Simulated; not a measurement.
# Cs2CuBrF2, PBE0: a self-consistent calculation at fixed positions

Program: an electronic-structure code (development build), plane waves with its own PAW datasets. The cell is a known structure type with other elements put in, then strained and with its atoms displaced. It was generated, and needn't be a real material.

## Input

Lengths are in Å, energies in eV and positions fractional. Keys for the starting density, mixing and convergence are left out.

```yaml
crystal:
  lattice:
    - [4.541939, 0.042436, -0.023846]
    - [-2.234219, 3.899863, 0.039886]
    - [-2.313339, 1.359767, 10.428372]
  atoms:
    - { symbol: Cs, position: [0.750621, 0.272744, 0.2103] }
    - { symbol: Cs, position: [0.159652, 0.765482, 0.755235] }
    - { symbol: Cu, position: [0.442536, 0.488199, 0.529842], spin: 1.0 }
    - { symbol: Br, position: [0.038552, 0.003095, 0.003411] }
    - { symbol: F, position: [0.510484, 0.563692, 0.345761] }
    - { symbol: F, position: [0.57407, 0.394744, 0.685065] }
kpoints:
  mp_grid: { grid: [3, 3, 1], shift: [0, 0, 0] }
magnetization:
  spin_polarized: true
scf:
  occupations: { method: fermi_dirac }
hamiltonian:
  pseudopotentials: { kind: paw }
  xc: pbe0
basis:
  ecutwfc: 420
```

## Result

The hybrid ran on the mesh above. Its free energy and density were then corrected to a 5×5×2 mesh, by adding the change that a PBE run showed between the two meshes.

- Free energy: -22379.6009 eV per cell, -3729.9335 eV per atom (its zero depends on the PAW datasets)
- Valence electrons: 58
- k-points at the start of the run: 5
- Spin: collinear, with every site's spin moment under 0.01 μB

Electrons near each atom are the smooth valence density's integral over a sphere (radii in Å: Cs 1.40, Cu 1.40, Br 1.40, F 0.96). The spheres may overlap, only waves up to 11 Å⁻¹ are summed, and the values aren't ionic charges.

| Atom | Electrons |
|---|---|
| Cs 1 | 6.71 |
| Cs 2 | 6.76 |
| Cu 3 | 19.07 |
| Br 4 | 6.14 |
| F 5 | 6.70 |
| F 6 | 6.87 |

Long-wave Fourier components of the smooth valence density, as its integral over the cell times exp(-iG·r), in electrons:

| h k l | d, Å | Re | Im |
|---|---|---|---|
| 0 0 1 | 10.406 | -15.8 | 4.13 |
| 0 0 2 | 5.203 | 3.18 | -7.54 |
| 1 0 0 | 3.930 | -20.1 | -2.81 |
| 0 1 0 | 3.883 | -22.4 | -2.60 |
| 1 -1 -1 | 3.876 | -24.6 | -5.68 |
| 1 0 -1 | 3.842 | 17.5 | 4.61 |
| 0 1 1 | 3.815 | 21.7 | -1.49 |
| 1 -1 0 | 3.767 | 19.8 | -3.24 |
| 1 0 1 | 3.530 | 29.7 | 3.43 |
| 1 -1 -2 | 3.510 | 24.6 | 9.61 |
| 0 1 -1 | 3.483 | 25.9 | 2.15 |
| 0 0 3 | 3.469 | -0.91 | 3.64 |
| 1 0 -2 | 3.349 | -7.60 | -11.4 |
| 0 1 2 | 3.342 | -12.5 | 4.08 |

This state isn't known to be the ground state.
